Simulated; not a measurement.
# Li2Br2N4, BLYP: a self-consistent calculation at fixed positions

Program: an electronic-structure code (development build), plane waves with its own PAW datasets. The cell is a known structure type with other elements put in, then strained and with its atoms displaced. It was generated, and needn't be a real material.

## Input

Lengths are in Å, energies in eV and positions fractional. Keys for the starting density, mixing and convergence are left out.

```yaml
crystal:
  lattice:
    - [0.027084, 4.62048, -0.014258]
    - [4.551978, 0.027084, 0.011278]
    - [2.275347, 2.341713, -5.767232]
  atoms:
    - { symbol: Li, position: [0.631766, 0.369638, 0.254555] }
    - { symbol: Li, position: [0.383525, 0.631788, 0.74612] }
    - { symbol: Br, position: [0.86804, 0.122592, 0.747043] }
    - { symbol: Br, position: [0.120226, 0.884537, 0.25301] }
    - { symbol: "N", position: [0.345469, 0.07917, 0.83969] }
    - { symbol: "N", position: [0.086616, 0.342835, 0.328055] }
    - { symbol: "N", position: [0.670685, 0.927537, 0.168156] }
    - { symbol: "N", position: [0.940587, 0.6771, 0.662893] }
kpoints:
  mp_grid: { grid: [4, 4, 3], shift: [0.0, 0.5, 0.0] }
magnetization:
  spin_polarized: false
scf:
  occupations: { method: fermi_dirac }
  lower_state_search: "off"
hamiltonian:
  pseudopotentials: { kind: paw }
  xc: blyp
basis:
  ecutwfc: 420
```

## Result

- Free energy: -7528.5349 eV per cell, -941.0669 eV per atom (its zero depends on the PAW datasets)
- Energy extrapolated to zero smearing: -7528.4630 eV per cell
- Valence electrons: 40
- k-points at the start of the run: 24
- Spin: not polarised

Electrons near each atom are the smooth valence density's integral over a sphere (radii in Å: Li 1.40, Br 1.40, N 1.02). The spheres may overlap, only waves up to 11 Å⁻¹ are summed, and the values aren't ionic charges.

| Atom | Electrons |
|---|---|
| Li 1 | 2.63 |
| Li 2 | 2.61 |
| Br 3 | 5.83 |
| Br 4 | 5.84 |
| N 5 | 4.42 |
| N 6 | 4.43 |
| N 7 | 4.41 |
| N 8 | 4.43 |

Long-wave Fourier components of the smooth valence density, as its integral over the cell times exp(-iG·r), in electrons:

| h k l | d, Å | Re | Im |
|---|---|---|---|
| 0 0 1 | 5.766 | -0.14 | -0.25 |
| 1 0 1 | 4.298 | -6.03 | -0.26 |
| 1 0 0 | 4.279 | 5.93 | -0.06 |
| 0 1 0 | 4.241 | 6.42 | -0.03 |
| 0 1 1 | 4.227 | 5.29 | -0.28 |
| 1 1 1 | 3.262 | -0.78 | 0.06 |
| 1 -1 0 | 3.224 | -0.91 | 0.05 |
| 1 0 2 | 2.964 | 5.15 | -0.91 |
| 1 0 -1 | 2.946 | -6.03 | 0.46 |
| 0 1 -1 | 2.944 | 6.23 | -0.52 |
| 0 1 2 | 2.929 | 5.30 | 0.03 |
| 0 0 2 | 2.883 | -15.1 | -0.03 |
| 1 1 2 | 2.840 | 2.82 | -1.04 |
| 1 1 0 | 2.838 | -2.28 | 1.03 |

This state isn't known to be the ground state.
